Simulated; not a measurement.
# Au2Ba2, a composed functional: a self-consistent calculation at fixed positions

Program: an electronic-structure code (development build), plane waves with its own PAW datasets. The cell is a known structure type with other elements put in, at an estimated volume, with no exact symmetry. It was generated, and needn't be a real material.

## Input

Lengths are in Å, energies in eV and positions fractional. Keys for the starting density, mixing and convergence are left out.

```yaml
crystal:
  lattice:
    - [2.62026739, 4.61669081, 0.0518916]
    - [-2.62390444, 4.6187905, 0.03571872]
    - [0.01733369, 0.0542132, 5.82169223]
  atoms:
    - { symbol: Au, position: [0.995767, 0.005379, 0.010291] }
    - { symbol: Au, position: [0.994485, 0.01023, 0.496885] }
    - { symbol: Ba, position: [0.324506, 0.353852, 0.253985] }
    - { symbol: Ba, position: [0.667936, 0.667665, 0.750397] }
kpoints:
  mp_grid: { grid: [2, 2, 2], shift: [0, 0, 0] }
magnetization:
  spin_polarized: false
scf:
  occupations: { method: fermi_dirac }
hamiltonian:
  pseudopotentials: { kind: paw }
  xc:
    exchange: pbe
    correlation: pbe
    exx: [{ coeff: 0.226, omega: 0.59 }, { coeff: 0.072 }]
basis:
  ecutwfc: 420
```

## Result

The hybrid ran on the mesh above. Its free energy and density were then corrected to a 4×4×3 mesh, by adding the change that a PBE run showed between the two meshes.

- Free energy: -38211.3517 eV per cell, -9552.8379 eV per atom (its zero depends on the PAW datasets)
- Valence electrons: 58
- k-points at the start of the run: 8
- Spin: not polarised

Electrons near each atom are the smooth valence density's integral over a sphere (radii in Å: Au 1.40, Ba 1.40). The spheres may overlap, only waves up to 11 Å⁻¹ are summed, and the values aren't ionic charges.

| Atom | Electrons |
|---|---|
| Au 1 | 17.84 |
| Au 2 | 17.84 |
| Ba 3 | 7.35 |
| Ba 4 | 7.34 |

Long-wave Fourier components of the smooth valence density, as its integral over the cell times exp(-iG·r), in electrons:

| h k l | d, Å | Re | Im |
|---|---|---|---|
| 0 0 1 | 5.821 | -0.19 | -1.42 |
| 1 1 0 | 4.617 | 25.2 | -0.33 |
| 0 1 0 | 4.562 | 24.2 | -1.05 |
| 1 0 0 | 4.558 | 25.1 | 0.82 |
| 1 1 1 | 3.651 | 8.07 | -1.29 |
| 1 0 1 | 3.615 | -7.91 | -1.31 |
| 0 1 1 | 3.598 | -7.47 | -0.10 |
| 1 1 -1 | 3.585 | -7.86 | 1.66 |
| 0 1 -1 | 3.584 | 7.55 | 1.13 |
| 1 0 -1 | 3.564 | 7.83 | 1.30 |
| 0 0 2 | 2.910 | 16.1 | -0.84 |
| 1 2 0 | 2.656 | 25.9 | -1.98 |
| 2 1 0 | 2.654 | 26.0 | 0.15 |
| 1 -1 0 | 2.622 | 25.4 | 2.09 |

This state isn't known to be the ground state.
